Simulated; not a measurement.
# Nb2Au2Ge2, PBE: a self-consistent calculation at fixed positions

Program: an electronic-structure code (development build), plane waves with its own PAW datasets. The cell is a known structure type with other elements put in, then strained and with its atoms displaced. It was generated, and needn't be a real material.

## Input

Lengths are in Å, energies in eV and positions fractional. Keys for the starting density, mixing and convergence are left out.

```yaml
crystal:
  lattice:
    - [4.031729, -0.126598, 0.035729]
    - [-2.125502, 3.593047, -0.030179]
    - [0.058716, -0.023368, 6.736541]
  atoms:
    - { symbol: Nb, position: [0.967814, 0.01937, 0.965762] }
    - { symbol: Nb, position: [0.990259, 0.928834, 0.438494] }
    - { symbol: Au, position: [0.340522, 0.702596, 0.28404] }
    - { symbol: Au, position: [0.676729, 0.307828, 0.718766] }
    - { symbol: Ge, position: [0.295365, 0.693218, 0.670781] }
    - { symbol: Ge, position: [0.689281, 0.335217, 0.188656] }
kpoints:
  mp_grid: { grid: [5, 5, 3], shift: [0.0, 0.0, 0.5] }
magnetization:
  spin_polarized: false
scf:
  occupations: { method: fermi_dirac }
  lower_state_search: "off"
hamiltonian:
  pseudopotentials: { kind: paw }
  xc: pbe
basis:
  ecutwfc: 420
```

## Result

- Free energy: -43988.5646 eV per cell, -7331.4274 eV per atom (its zero depends on the PAW datasets)
- Energy extrapolated to zero smearing: -43988.5086 eV per cell
- Valence electrons: 92
- k-points at the start of the run: 38
- Spin: not polarised

Electrons near each atom are the smooth valence density's integral over a sphere (radii in Å: Nb 1.40, Au 1.40, Ge 1.40). The spheres may overlap, only waves up to 11 Å⁻¹ are summed, and the values aren't ionic charges.

| Atom | Electrons |
|---|---|
| Nb 1 | 11.28 |
| Nb 2 | 11.83 |
| Au 3 | 18.68 |
| Au 4 | 18.54 |
| Ge 5 | 14.05 |
| Ge 6 | 13.66 |

Long-wave Fourier components of the smooth valence density, as its integral over the cell times exp(-iG·r), in electrons:

| h k l | d, Å | Re | Im |
|---|---|---|---|
| 0 0 1 | 6.736 | -7.69 | -2.38 |
| 1 -1 0 | 3.593 | -17.6 | -2.24 |
| 0 1 0 | 3.525 | -2.53 | 3.57 |
| 1 0 0 | 3.405 | -4.16 | 2.46 |
| 0 0 2 | 3.368 | -24.0 | -6.88 |
| 1 -1 1 | 3.195 | 9.14 | -4.12 |
| 1 -1 -1 | 3.146 | 1.54 | 1.70 |
| 0 1 -1 | 3.131 | -5.45 | -11.6 |
| 0 1 1 | 3.115 | 9.92 | -11.7 |
| 1 0 1 | 3.053 | -1.13 | 9.76 |
| 1 0 -1 | 3.025 | 6.08 | 8.04 |
| 1 -1 2 | 2.480 | 21.7 | 16.9 |
| 0 1 -2 | 2.442 | 25.1 | -9.11 |
| 1 -1 -2 | 2.435 | 31.9 | -12.6 |

This state isn't known to be the ground state.
